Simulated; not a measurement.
# O2Nd2S2, PBE: a self-consistent calculation at fixed positions

Program: an electronic-structure code (development build), plane waves with its own PAW datasets. The cell is a known structure type with other elements put in, then strained and with its atoms displaced. It was generated, and needn't be a real material.

## Input

Lengths are in Å, energies in eV and positions fractional. Keys for the starting density, mixing and convergence are left out.

```yaml
crystal:
  lattice:
    - [2.077042, 3.584038, -0.001502]
    - [-2.073767, 3.582147, 0.001914]
    - [-0.006749, -2.388334, 6.902908]
  atoms:
    - { symbol: O, position: [0.108766, 0.129985, 0.35697] }
    - { symbol: O, position: [0.878559, 0.882605, 0.635453] }
    - { symbol: Nd, position: [0.247201, 0.245065, 0.732502] }
    - { symbol: Nd, position: [0.758283, 0.732593, 0.261719] }
    - { symbol: S, position: [0.38008, 0.352143, 0.107301] }
    - { symbol: S, position: [0.641969, 0.617741, 0.890521] }
kpoints:
  mp_grid: { grid: [5, 5, 3], shift: [0.5, 0.0, 0.0] }
magnetization:
  spin_polarized: false
scf:
  occupations: { method: fermi_dirac }
  lower_state_search: "off"
hamiltonian:
  pseudopotentials: { kind: paw }
  xc: pbe
basis:
  ecutwfc: 420
```

## Result

- Free energy: -17605.5512 eV per cell, -2934.2585 eV per atom (its zero depends on the PAW datasets)
- Energy extrapolated to zero smearing: -17605.1013 eV per cell
- Valence electrons: 52
- k-points at the start of the run: 38
- Spin: not polarised

Electrons near each atom are the smooth valence density's integral over a sphere (radii in Å: O 0.95, Nd 1.40, S 1.32). The spheres may overlap, only waves up to 11 Å⁻¹ are summed, and the values aren't ionic charges.

| Atom | Electrons |
|---|---|
| O 1 | 5.55 |
| O 2 | 5.55 |
| Nd 3 | 11.64 |
| Nd 4 | 11.67 |
| S 5 | 5.57 |
| S 6 | 5.57 |

Long-wave Fourier components of the smooth valence density, as its integral over the cell times exp(-iG·r), in electrons:

| h k l | d, Å | Re | Im |
|---|---|---|---|
| 0 0 1 | 6.903 | -1.45 | -0.16 |
| 1 0 0 | 3.539 | 3.36 | 0.61 |
| 0 1 0 | 3.538 | 1.89 | -0.76 |
| 1 1 -1 | 3.531 | 3.94 | -0.21 |
| 0 0 2 | 3.451 | -15.5 | -0.61 |
| 1 0 -1 | 3.396 | -15.2 | 0.56 |
| 0 1 -1 | 3.391 | -14.5 | -0.85 |
| 1 1 0 | 3.386 | -14.9 | -0.81 |
| 0 1 1 | 2.952 | -1.33 | 0.76 |
| 1 0 1 | 2.950 | -1.30 | -0.23 |
| 1 1 -2 | 2.946 | -1.50 | 0.58 |
| 1 0 -2 | 2.716 | -2.38 | -0.25 |
| 0 1 -2 | 2.711 | -1.77 | 0.89 |
| 1 1 1 | 2.710 | -3.35 | -0.02 |

This state isn't known to be the ground state.
